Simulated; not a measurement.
# Sr2SbMnS6, a composed functional +U: a self-consistent calculation at fixed positions

Program: an electronic-structure code (development build), plane waves with its own PAW datasets. The cell is a known structure type with other elements put in, at an estimated volume. It was generated, and needn't be a real material.

## Input

Lengths are in Å, energies in eV and positions fractional. Keys for the starting density, mixing and convergence are left out.

```yaml
crystal:
  lattice:
    - [0.0, 6.34358427, 0.0]
    - [6.34358427, 0.0, 0.0]
    - [3.17179214, 3.17179214, -4.6141938]
  atoms:
    - { symbol: Sr, position: [0.258, 0.758, 0.484] }
    - { symbol: Sr, position: [0.758, 0.258, 0.484] }
    - { symbol: Sb, position: [0.001, 0.001, 0.998] }
    - { symbol: Mn, position: [0.496, 0.496, 0.008], spin: 4.5 }
    - { symbol: S, position: [0.767, 0.767, 0.466] }
    - { symbol: S, position: [0.232, 0.232, 0.536] }
    - { symbol: S, position: [0.263, 0.263, 0.956] }
    - { symbol: S, position: [0.263, 0.781, 0.956] }
    - { symbol: S, position: [0.781, 0.781, 0.956] }
    - { symbol: S, position: [0.781, 0.263, 0.956] }
kpoints:
  mp_grid: { grid: [4, 4, 4], shift: [0.0, 0.0, 0.0] }
magnetization:
  spin_polarized: true
scf:
  occupations: { method: fermi_dirac }
  lower_state_search: "off"
hamiltonian:
  pseudopotentials: { kind: paw }
  xc:
    exchange: { pbe: { weight: 1.0, kappa: 0.875, mu: 0.193 } }
    correlation: { pbesol: 1.0 }
  hubbard: { projectors: atomic, sites: [{ species: Mn, l: d, u_eff: 6.97 }] }
basis:
  ecutwfc: 420
```

## Result

- Free energy: -22838.2648 eV per cell, -2283.8265 eV per atom (its zero depends on the PAW datasets)
- Energy extrapolated to zero smearing: -22838.2154 eV per cell
- Valence electrons: 86
- k-points at the start of the run: 36 (the crystal's symmetry wasn't imposed)
- Spin: collinear
- Total spin moment of the cell: about 4.5 μB

Electrons near each atom are the smooth valence density's integral over a sphere (radii in Å: Sr 1.40, Sb 1.40, Mn 1.40, S 1.32). The spheres may overlap, only waves up to 11 Å⁻¹ are summed, and the values aren't ionic charges. The spin moments are the program's own, from other spheres that don't overlap.

| Atom | Electrons | Spin moment, μB |
|---|---|---|
| Sr 1 | 8.01 | 0.01 |
| Sr 2 | 8.01 | 0.01 |
| Sb 3 | 14.63 | 0.03 |
| Mn 4 | 14.43 | 4.15 |
| S 5 | 5.69 | -0.01 |
| S 6 | 5.75 | -0.02 |
| S 7 | 5.72 | -0.02 |
| S 8 | 5.72 | -0.02 |
| S 9 | 5.72 | -0.02 |
| S 10 | 5.72 | -0.02 |

Eigenvalues of the Hubbard occupation matrices (spin up; spin down):

- Mn 4 3d: 0.97 0.98 1.00 1.00 1.00; 0.07 0.07 0.08 0.20 0.29

Long-wave Fourier components of the smooth valence density, as its integral over the cell times exp(-iG·r), in electrons:

| h k l | d, Å | Re | Im |
|---|---|---|---|
| 0 1 1 | 5.228 | 1.29 | 0.55 |
| 1 0 1 | 5.228 | 1.29 | 0.55 |
| 0 1 0 | 5.228 | 1.29 | -0.55 |
| 1 0 0 | 5.228 | 1.29 | -0.55 |
| 0 0 1 | 4.614 | 18.6 | 2.95 |
| 1 1 1 | 4.486 | 18.8 | 0.00 |
| 1 -1 0 | 4.486 | 18.8 | 0.00 |
| 1 1 2 | 3.216 | 23.9 | 0.54 |
| 1 -1 1 | 3.216 | 23.9 | 0.54 |
| 1 -1 -1 | 3.216 | 23.9 | -0.54 |
| 1 1 0 | 3.216 | 23.9 | -0.54 |
| 0 2 1 | 3.172 | 23.7 | 0.00 |
| 2 0 1 | 3.172 | 23.7 | 0.00 |
| 0 1 2 | 2.768 | -2.59 | 1.17 |

This state isn't known to be the ground state.
